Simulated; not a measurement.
# Cd2Se8Ag4, r2SCAN: a self-consistent calculation at fixed positions

Program: an electronic-structure code (development build), plane waves with its own PAW datasets. The cell is a crystal's, with a point defect. It was generated, and needn't be a real material.

## Input

Lengths are in Å, energies in eV and positions fractional. Keys for the starting density, mixing and convergence are left out.

```yaml
crystal:
  lattice:
    - [-0.001605, 5.530882, 5.529292]
    - [5.520159, 0.002985, 5.524702]
    - [5.520166, 5.526299, 0.002978]
  atoms:
    - { symbol: Cd, position: [0.111395, 0.154672, 0.118511] }
    - { symbol: Se, position: [0.898825, 0.860945, 0.868636] }
    - { symbol: Ag, position: [0.506468, 0.505819, 0.479408] }
    - { symbol: Ag, position: [0.02163, 0.497136, 0.482885] }
    - { symbol: Ag, position: [0.491664, 0.501459, 0.99835] }
    - { symbol: Ag, position: [0.52063, 0.018636, 0.489015] }
    - { symbol: Se, position: [0.26034, 0.244261, 0.283004] }
    - { symbol: Se, position: [0.281712, 0.752663, 0.738337] }
    - { symbol: Cd, position: [0.270672, 0.274813, 0.686807] }
    - { symbol: Se, position: [0.715495, 0.313591, 0.725726] }
    - { symbol: Se, position: [0.735378, 0.251774, 0.264607] }
    - { symbol: Se, position: [0.75668, 0.710071, 0.753766] }
    - { symbol: Se, position: [0.283134, 0.727653, 0.239008] }
    - { symbol: Se, position: [0.755101, 0.734258, 0.315165] }
kpoints:
  mp_grid: { grid: [3, 3, 3], shift: [0.0, 0.0, 0.0] }
magnetization:
  spin_polarized: false
scf:
  occupations: { method: fermi_dirac }
  lower_state_search: "off"
hamiltonian:
  pseudopotentials: { kind: paw }
  xc: r2scan
total_charge: -1
basis:
  ecutwfc: 500
```

## Result

- Free energy: -90765.6246 eV per cell, -6483.2589 eV per atom (its zero depends on the PAW datasets)
- Energy extrapolated to zero smearing: -90765.4692 eV per cell
- Valence electrons: 245
- k-points at the start of the run: 14
- Spin: not polarised

Electrons near each atom are the smooth valence density's integral over a sphere (radii in Å: Cd 1.40, Se 1.40, Ag 1.40). The spheres may overlap, only waves up to 11 Å⁻¹ are summed, and the values aren't ionic charges.

| Atom | Electrons |
|---|---|
| Cd 1 | 18.85 |
| Se 2 | 14.80 |
| Ag 3 | 18.24 |
| Ag 4 | 18.31 |
| Ag 5 | 18.18 |
| Ag 6 | 18.27 |
| Se 7 | 15.14 |
| Se 8 | 14.99 |
| Cd 9 | 18.91 |
| Se 10 | 14.95 |
| Se 11 | 15.21 |
| Se 12 | 14.95 |
| Se 13 | 15.05 |
| Se 14 | 15.05 |

Long-wave Fourier components of the smooth valence density, as its integral over the cell times exp(-iG·r), in electrons:

| h k l | d, Å | Re | Im |
|---|---|---|---|
| 1 0 0 | 6.383 | -21.4 | -6.53 |
| 1 1 1 | 6.381 | 25.9 | -9.33 |
| 0 0 1 | 6.376 | -30.0 | -3.39 |
| 0 1 0 | 6.376 | -29.8 | -8.25 |
| 1 0 1 | 5.527 | 6.59 | -5.11 |
| 1 1 0 | 5.526 | -3.31 | -1.89 |
| 0 1 1 | 5.521 | -2.34 | 0.23 |
| 2 1 1 | 3.910 | -30.1 | 2.63 |
| 1 -1 0 | 3.907 | 32.6 | -3.55 |
| 1 0 -1 | 3.906 | 27.5 | -0.94 |
| 1 1 2 | 3.905 | -31.4 | -0.84 |
| 0 1 -1 | 3.905 | 29.2 | 10.4 |
| 1 2 1 | 3.905 | -33.1 | 3.47 |
| 2 0 1 | 3.334 | -24.9 | 0.97 |

This state isn't known to be the ground state.
